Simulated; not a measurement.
# Mg2V2O6, r2SCAN: a self-consistent calculation at fixed positions

Program: an electronic-structure code (development build), plane waves with its own PAW datasets. The cell is disordered. It was generated, and needn't be a real material.

## Input

Lengths are in Å, energies in eV and positions fractional. Keys for the starting density, mixing and convergence are left out.

```yaml
crystal:
  lattice:
    - [5.959503, 0.028206, -0.094845]
    - [0.020067, 4.066226, -0.153902]
    - [0.523825, -0.667423, 6.424763]
  atoms:
    - { symbol: Mg, position: [0.112016, 0.159688, 0.347336] }
    - { symbol: Mg, position: [0.693621, 0.758868, 0.525024] }
    - { symbol: V, position: [0.026254, 0.747758, 0.904681] }
    - { symbol: V, position: [0.645365, 0.185372, 0.168693] }
    - { symbol: O, position: [0.457909, 0.264636, 0.536745] }
    - { symbol: O, position: [0.604704, 0.632753, 0.921188] }
    - { symbol: O, position: [0.204321, 0.20364, 0.725301] }
    - { symbol: O, position: [0.280012, 0.310263, 0.014733] }
    - { symbol: O, position: [0.77945, 0.300727, 0.72335] }
    - { symbol: O, position: [0.340159, 0.639312, 0.270396] }
kpoints:
  mp_grid: { grid: [3, 5, 3], shift: [0.5, 0.0, 0.5] }
magnetization:
  spin_polarized: false
scf:
  occupations: { method: methfessel_paxton, width: 0.2008 }
  lower_state_search: "off"
hamiltonian:
  pseudopotentials: { kind: paw }
  xc: r2scan
basis:
  ecutwfc: 500
```

## Result

- Free energy: -13079.7798 eV per cell, -1307.9780 eV per atom (its zero depends on the PAW datasets)
- Energy extrapolated to zero smearing: -13079.7783 eV per cell
- Valence electrons: 82
- k-points at the start of the run: 23
- Spin: not polarised

Electrons near each atom are the smooth valence density's integral over a sphere (radii in Å: Mg 1.40, V 1.40, O 0.95). The spheres may overlap, only waves up to 11 Å⁻¹ are summed, and the values aren't ionic charges.

| Atom | Electrons |
|---|---|
| Mg 1 | 8.65 |
| Mg 2 | 8.63 |
| V 3 | 11.30 |
| V 4 | 11.38 |
| O 5 | 5.39 |
| O 6 | 5.32 |
| O 7 | 5.33 |
| O 8 | 5.32 |
| O 9 | 5.35 |
| O 10 | 5.39 |

Long-wave Fourier components of the smooth valence density, as the integral over the cell of the density times exp(-iG·r), in electrons:

| h k l | d, Å | Re | Im |
|---|---|---|---|
| 0 0 1 | 6.402 | 3.61 | -0.49 |
| 1 0 0 | 5.947 | -3.53 | 1.50 |
| 1 0 1 | 4.510 | 1.06 | 5.27 |
| 1 0 -1 | 4.219 | 8.52 | -9.77 |
| 0 1 0 | 4.028 | -0.76 | -9.86 |
| 0 1 -1 | 3.649 | 2.22 | 9.28 |
| 1 1 0 | 3.366 | -1.73 | 5.22 |
| 1 -1 0 | 3.305 | 13.0 | -4.35 |
| 0 1 1 | 3.212 | -11.1 | -0.88 |
| 0 0 2 | 3.201 | 0.94 | 4.37 |
| 1 -1 1 | 3.139 | 1.23 | -1.51 |
| 1 1 -1 | 3.083 | 4.14 | 18.4 |
| 2 0 0 | 2.973 | -7.21 | -18.9 |
| 1 0 2 | 2.901 | 5.54 | 18.6 |

This state isn't known to be the ground state.
